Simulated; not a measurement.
# SbBaF6, a composed functional: a self-consistent calculation at fixed positions

Program: an electronic-structure code (development build), plane waves with its own PAW datasets. The cell is a known structure type with other elements put in, then strained and with its atoms displaced. It was generated, and needn't be a real material.

## Input

Lengths are in Å, energies in eV and positions fractional. Keys for the starting density, mixing and convergence are left out.

```yaml
crystal:
  lattice:
    - [0.044601, 4.313544, 4.297837]
    - [4.340228, 0.003671, 4.338767]
    - [4.309476, 4.323722, 0.034423]
  atoms:
    - { symbol: Sb, position: [0.011639, 0.978077, 0.027423] }
    - { symbol: Ba, position: [0.493161, 0.488578, 0.495963] }
    - { symbol: F, position: [0.762832, 0.249209, 0.231142] }
    - { symbol: F, position: [0.223163, 0.767116, 0.254022] }
    - { symbol: F, position: [0.217234, 0.764388, 0.769655] }
    - { symbol: F, position: [0.78413, 0.19312, 0.799943] }
    - { symbol: F, position: [0.21664, 0.234526, 0.775818] }
    - { symbol: F, position: [0.764091, 0.772049, 0.21112] }
kpoints:
  mp_grid: { grid: [2, 2, 2], shift: [0, 0, 0] }
magnetization:
  spin_polarized: false
scf:
  occupations: { method: gaussian, width: 0.036 }
hamiltonian:
  pseudopotentials: { kind: paw }
  xc: { exchange: pbe, correlation: pbe, exx: { coeff: 0.131 } }
basis:
  ecutwfc: 420
```

## Result

The hybrid ran on the mesh above. Its free energy and density were then corrected to a 4×4×4 mesh, by adding the change that a PBE run showed between the two meshes.

- Free energy: -17291.0811 eV per cell, -2161.3851 eV per atom (its zero depends on the PAW datasets)
- Valence electrons: 67
- k-points at the start of the run: 8
- Spin: not polarised

Electrons near each atom are the smooth valence density's integral over a sphere (radii in Å: Sb 1.40, Ba 1.40, F 0.96). The spheres may overlap, only waves up to 11 Å⁻¹ are summed, and the values aren't ionic charges.

| Atom | Electrons |
|---|---|
| Sb 1 | 13.71 |
| Ba 2 | 7.66 |
| F 3 | 6.79 |
| F 4 | 6.84 |
| F 5 | 6.75 |
| F 6 | 6.77 |
| F 7 | 6.79 |
| F 8 | 6.78 |

Long-wave Fourier components of the smooth valence density, as its integral over the cell times exp(-iG·r), in electrons:

| h k l | d, Å | Re | Im |
|---|---|---|---|
| 1 1 1 | 5.005 | 7.59 | -2.05 |
| 0 1 0 | 4.999 | 10.2 | 1.40 |
| 0 0 1 | 4.952 | 11.0 | -2.26 |
| 1 0 0 | 4.936 | 11.4 | -0.88 |
| 1 0 1 | 4.317 | 29.7 | 2.09 |
| 0 1 1 | 4.302 | 29.2 | 0.43 |
| 1 1 0 | 4.301 | 29.4 | 2.39 |
| 1 2 1 | 3.068 | 1.37 | 1.29 |
| 1 1 2 | 3.052 | 1.48 | 1.83 |
| 0 1 -1 | 3.049 | 2.66 | 0.09 |
| 2 1 1 | 3.044 | 1.86 | -0.65 |
| 1 -1 0 | 3.042 | 2.41 | -0.73 |
| 1 0 -1 | 3.015 | 2.14 | 1.65 |
| 1 2 2 | 2.609 | 3.17 | -1.74 |

This state isn't known to be the ground state.
